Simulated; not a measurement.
# F8C4H4, r2SCAN: a self-consistent calculation at fixed positions

Program: an electronic-structure code (development build), plane waves with its own PAW datasets. The cell is a known structure type with other elements put in, then strained and with its atoms displaced. It was generated, and needn't be a real material.

## Input

Lengths are in Å, energies in eV and positions fractional. Keys for the starting density, mixing and convergence are left out.

```yaml
crystal:
  lattice:
    - [5.803361, 0.193429, 0.080955]
    - [0.216604, 6.36378, 0.081526]
    - [-2.509902, -0.019632, 5.234957]
  atoms:
    - { symbol: F, position: [0.319717, 0.604497, 0.172667] }
    - { symbol: F, position: [0.68007, 0.10997, 0.32493] }
    - { symbol: F, position: [0.6862, 0.398842, 0.826495] }
    - { symbol: F, position: [0.312567, 0.899859, 0.665082] }
    - { symbol: F, position: [0.172183, 0.394789, 0.792836] }
    - { symbol: F, position: [0.829339, 0.89339, 0.700797] }
    - { symbol: F, position: [0.825064, 0.608935, 0.203682] }
    - { symbol: F, position: [0.171347, 0.109225, 0.29599] }
    - { symbol: C, position: [0.357528, 0.505383, 0.993314] }
    - { symbol: C, position: [0.644819, 0.006521, 0.500101] }
    - { symbol: C, position: [0.647672, 0.503733, 0.998045] }
    - { symbol: C, position: [0.355752, 0.991099, 0.495739] }
    - { symbol: H, position: [0.99876, 0.400632, 0.804705] }
    - { symbol: H, position: [0.993766, 0.895192, 0.688447] }
    - { symbol: H, position: [0.003076, 0.599269, 0.199587] }
    - { symbol: H, position: [0.002704, 0.104681, 0.313039] }
kpoints:
  mp_grid: { grid: [4, 3, 4], shift: [0.5, 0.5, 0.0] }
magnetization:
  spin_polarized: false
scf:
  occupations: { method: fermi_dirac }
  lower_state_search: "off"
hamiltonian:
  pseudopotentials: { kind: paw }
  xc: r2scan
basis:
  ecutwfc: 500
```

## Result

- Free energy: -7515.3027 eV per cell, -469.7064 eV per atom (its zero depends on the PAW datasets)
- Energy extrapolated to zero smearing: -7515.2065 eV per cell
- Valence electrons: 76
- k-points at the start of the run: 24
- Spin: not polarised

Electrons near each atom are the smooth valence density's integral over a sphere (radii in Å: F 0.96, C 1.06, H 0.66). The spheres may overlap, only waves up to 11 Å⁻¹ are summed, and the values aren't ionic charges.

| Atom | Electrons |
|---|---|
| F 1 | 6.89 |
| F 2 | 6.88 |
| F 3 | 6.91 |
| F 4 | 6.94 |
| F 5 | 6.89 |
| F 6 | 6.96 |
| F 7 | 6.90 |
| F 8 | 6.93 |
| C 9 | 4.75 |
| C 10 | 4.91 |
| C 11 | 4.90 |
| C 12 | 5.07 |
| H 13 | 0.83 |
| H 14 | 0.94 |
| H 15 | 0.82 |
| H 16 | 0.85 |

Long-wave Fourier components of the smooth valence density, as its integral over the cell times exp(-iG·r), in electrons:

| h k l | d, Å | Re | Im |
|---|---|---|---|
| 0 1 0 | 6.352 | -0.27 | 0.09 |
| 0 0 1 | 5.268 | -0.52 | -0.14 |
| 1 0 0 | 5.258 | -3.57 | 0.08 |
| 1 0 -1 | 4.887 | -0.24 | -0.09 |
| 1 1 0 | 4.200 | 0.67 | -0.43 |
| 0 1 1 | 4.104 | -26.2 | -0.18 |
| 0 1 -1 | 4.008 | -25.9 | 0.57 |
| 1 1 -1 | 3.958 | 7.69 | -0.07 |
| 1 -1 0 | 3.915 | -0.41 | -0.26 |
| 1 -1 -1 | 3.793 | 7.83 | 0.08 |
| 0 2 0 | 3.176 | 19.8 | -0.56 |
| 1 0 1 | 3.123 | -0.08 | 0.85 |
| 1 0 -2 | 2.891 | -4.44 | -0.04 |
| 2 0 -1 | 2.886 | 0.19 | 0.39 |

This state isn't known to be the ground state.
